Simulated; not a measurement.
# O6Au3Bi, PBE with spin-orbit coupling: a self-consistent calculation at fixed positions

Program: an electronic-structure code (development build), plane waves with its own PAW datasets. The cell is a crystal's, with a point defect. It was generated, and needn't be a real material.

## Input

Lengths are in Å, energies in eV and positions fractional. Keys for the starting density, mixing and convergence are left out.

```yaml
crystal:
  lattice:
    - [0.001724, -0.007717, 3.949047]
    - [0.025782, -5.456523, 1.9851]
    - [6.653709, -0.026526, -1.971643]
  atoms:
    - { symbol: O, position: [0.813966, 0.005776, 0.976896] }
    - { symbol: O, position: [0.561623, 0.507943, 0.488446] }
    - { symbol: O, position: [0.994994, 0.507316, 0.184283] }
    - { symbol: O, position: [0.276536, 0.457226, 0.831533] }
    - { symbol: O, position: [0.445515, 0.05579, 0.356477] }
    - { symbol: O, position: [0.20162, 0.955167, 0.670078] }
    - { symbol: Au, position: [0.561647, 0.751514, 0.922342] }
    - { symbol: Bi, position: [0.448525, 0.26631, 0.08993] }
    - { symbol: Au, position: [0.450675, 0.241906, 0.617201] }
    - { symbol: Au, position: [0.03231, 0.769224, 0.406158] }
kpoints:
  mp_grid: { grid: [5, 4, 3], shift: [0.0, 0.5, 0.5] }
magnetization:
  noncollinear: true
  spin_orbit: true
scf:
  occupations: { method: fermi_dirac }
hamiltonian:
  pseudopotentials: { kind: paw_fr }
  xc: pbe
total_charge: 1
basis:
  ecutwfc: 420
```

## Result

- Free energy: -55399.0780 eV per cell, -5539.9078 eV per atom (its zero depends on the PAW datasets)
- Energy extrapolated to zero smearing: -55399.0165 eV per cell
- Valence electrons: 107
- k-points at the start of the run: 30
- Spin: spinor wavefunctions, with every site's spin moment under 0.01 μB

Electrons near each atom are the smooth valence density's integral over a sphere (radii in Å: O 0.95, Au 1.40, Bi 1.40). The spheres may overlap, only waves up to 11 Å⁻¹ are summed, and the values aren't ionic charges.

| Atom | Electrons |
|---|---|
| O 1 | 5.61 |
| O 2 | 5.44 |
| O 3 | 5.55 |
| O 4 | 5.63 |
| O 5 | 5.49 |
| O 6 | 5.48 |
| Au 7 | 17.72 |
| Bi 8 | 13.02 |
| Au 9 | 17.86 |
| Au 10 | 17.70 |

Long-wave Fourier components of the smooth valence density, as its integral over the cell times exp(-iG·r), in electrons:

| h k l | d, Å | Re | Im |
|---|---|---|---|
| 0 0 1 | 6.654 | -2.24 | 3.77 |
| 0 1 0 | 5.452 | 1.37 | 2.79 |
| 0 1 1 | 4.237 | 1.90 | 4.50 |
| 0 1 -1 | 4.199 | -6.54 | 0.20 |
| 1 1 0 | 3.584 | -8.63 | 24.8 |
| 1 1 -1 | 3.577 | -16.7 | -15.2 |
| 1 0 -1 | 3.575 | -13.3 | 26.9 |
| 1 0 0 | 3.570 | -22.0 | -9.05 |
| 0 0 2 | 3.327 | 16.5 | 4.88 |
| 1 1 1 | 2.855 | -1.21 | -6.67 |
| 0 1 2 | 2.852 | -31.3 | 8.57 |
| 1 0 -2 | 2.849 | -3.66 | 0.45 |
| 1 1 -2 | 2.844 | -2.02 | 1.12 |
| 1 0 1 | 2.842 | -4.14 | -4.62 |

This state isn't known to be the ground state.
